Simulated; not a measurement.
# ZnTa2K4, LDA: a self-consistent calculation at fixed positions

Program: an electronic-structure code (development build), plane waves with its own PAW datasets. The cell is a known structure type with other elements put in, at an estimated volume. It was generated, and needn't be a real material.

## Input

Lengths are in Å, energies in eV and positions fractional. Keys for the starting density, mixing and convergence are left out.

```yaml
crystal:
  lattice:
    - [5.727713, 0.0, 0.0]
    - [-2.863857, 4.960347, 0.0]
    - [0.0, -3.306895, 8.798198]
  atoms:
    - { symbol: Zn, position: [0.0, 0.0, 0.0] }
    - { symbol: Ta, position: [0.0845, 0.169, 0.2535] }
    - { symbol: Ta, position: [0.9155, 0.831, 0.7465] }
    - { symbol: K, position: [0.3894, 0.7788, 0.1682] }
    - { symbol: K, position: [0.6106, 0.2212, 0.8318] }
    - { symbol: K, position: [0.2086, 0.4172, 0.6258] }
    - { symbol: K, position: [0.7914, 0.5828, 0.3742] }
kpoints:
  mp_grid: { grid: [4, 4, 2], shift: [0.0, 0.5, 0.5] }
magnetization:
  spin_polarized: false
scf:
  occupations: { method: fermi_dirac }
  lower_state_search: "off"
hamiltonian:
  pseudopotentials: { kind: paw }
  xc: lda
basis:
  ecutwfc: 420
```

## Result

- Free energy: -28583.0574 eV per cell, -4083.2939 eV per atom (its zero depends on the PAW datasets)
- Energy extrapolated to zero smearing: -28582.8029 eV per cell
- Valence electrons: 74
- k-points at the start of the run: 10
- Spin: not polarised

Electrons near each atom are the smooth valence density's integral over a sphere (radii in Å: Zn 1.40, Ta 1.40, K 1.40). The spheres may overlap, only waves up to 11 Å⁻¹ are summed, and the values aren't ionic charges.

| Atom | Electrons |
|---|---|
| Zn 1 | 11.95 |
| Ta 2 | 11.14 |
| Ta 3 | 11.14 |
| K 4 | 7.88 |
| K 5 | 7.88 |
| K 6 | 7.89 |
| K 7 | 7.89 |

Long-wave Fourier components of the smooth valence density, as its integral over the cell times exp(-iG·r), in electrons:

| h k l | d, Å | Re | Im |
|---|---|---|---|
| 0 0 1 | 8.798 | 7.54 | 0.00 |
| 1 -1 0 | 4.875 | 20.2 | 0.00 |
| 0 1 -1 | 4.875 | 20.2 | 0.00 |
| 1 0 0 | 4.875 | 20.2 | 0.00 |
| 1 -1 1 | 4.643 | 10.3 | 0.00 |
| 0 1 0 | 4.643 | 10.3 | 0.00 |
| 1 0 -1 | 4.643 | 10.3 | 0.00 |
| 0 0 2 | 4.399 | -15.1 | 0.00 |
| 0 1 -2 | 3.965 | -4.47 | 0.00 |
| 1 -1 -1 | 3.965 | -4.47 | 0.00 |
| 1 0 1 | 3.965 | -4.47 | 0.00 |
| 1 -1 2 | 3.615 | 17.6 | 0.00 |
| 0 1 1 | 3.615 | 17.6 | 0.00 |
| 1 0 -2 | 3.615 | 17.6 | 0.00 |

This state isn't known to be the ground state.
